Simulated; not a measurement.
# SnClYb3, B3LYP: a self-consistent calculation at fixed positions

Program: an electronic-structure code (development build), plane waves with its own PAW datasets. The cell is a known structure type with other elements put in, then strained and with its atoms displaced. It was generated, and needn't be a real material.

## Input

Lengths are in Å, energies in eV and positions fractional. Keys for the starting density, mixing and convergence are left out.

```yaml
crystal:
  lattice:
    - [5.083232, -0.00201, 0.007021]
    - [-0.00201, 5.127698, 0.018116]
    - [0.007021, 0.018116, 5.152187]
  atoms:
    - { symbol: Sn, position: [0.944834, 0.976789, 0.986743] }
    - { symbol: Cl, position: [0.483283, 0.48965, 0.525604] }
    - { symbol: Yb, position: [0.04181, 0.446267, 0.527548], spin: 1.0 }
    - { symbol: Yb, position: [0.492227, 0.0177, 0.488271], spin: 1.0 }
    - { symbol: Yb, position: [0.502058, 0.464113, 0.004839], spin: 1.0 }
kpoints:
  mp_grid: { grid: [2, 2, 2], shift: [0, 0, 0] }
magnetization:
  spin_polarized: true
scf:
  occupations: { method: fermi_dirac }
hamiltonian:
  pseudopotentials: { kind: paw }
  xc: b3lyp
basis:
  ecutwfc: 420
```

## Result

The hybrid ran on the mesh above. Its free energy and density were then corrected to a 4×4×4 mesh, by adding the change that a BLYP run showed between the two meshes.

- Free energy: -48544.6206 eV per cell, -9708.9241 eV per atom (its zero depends on the PAW datasets)
- Valence electrons: 93
- k-points at the start of the run: 8
- Spin: collinear, with every site's spin moment under 0.01 μB

Electrons near each atom are the smooth valence density's integral over a sphere (radii in Å: Sn 1.40, Cl 1.28, Yb 1.40). The spheres may overlap, only waves up to 11 Å⁻¹ are summed, and the values aren't ionic charges.

| Atom | Electrons |
|---|---|
| Sn 1 | 12.25 |
| Cl 2 | 6.69 |
| Yb 3 | 22.35 |
| Yb 4 | 22.25 |
| Yb 5 | 22.24 |

Long-wave Fourier components of the smooth valence density, as its integral over the cell times exp(-iG·r), in electrons:

| h k l | d, Å | Re | Im |
|---|---|---|---|
| 0 0 1 | 5.152 | -14.1 | 3.25 |
| 0 1 0 | 5.128 | -13.1 | -12.5 |
| 1 0 0 | 5.083 | -15.8 | -2.76 |
| 0 1 1 | 3.647 | -4.52 | 1.92 |
| 1 0 1 | 3.623 | -3.66 | 14.5 |
| 0 1 -1 | 3.622 | -5.92 | 9.25 |
| 1 0 -1 | 3.614 | -4.80 | 4.54 |
| 1 -1 0 | 3.611 | -1.65 | 5.17 |
| 1 1 0 | 3.608 | -5.90 | 8.92 |
| 1 1 1 | 2.965 | 52.3 | 5.84 |
| 1 -1 -1 | 2.961 | 51.9 | -8.56 |
| 1 -1 1 | 2.953 | 47.7 | -9.35 |
| 1 1 -1 | 2.946 | 52.1 | 7.69 |
| 0 0 2 | 2.576 | 53.4 | -3.52 |

This state isn't known to be the ground state.
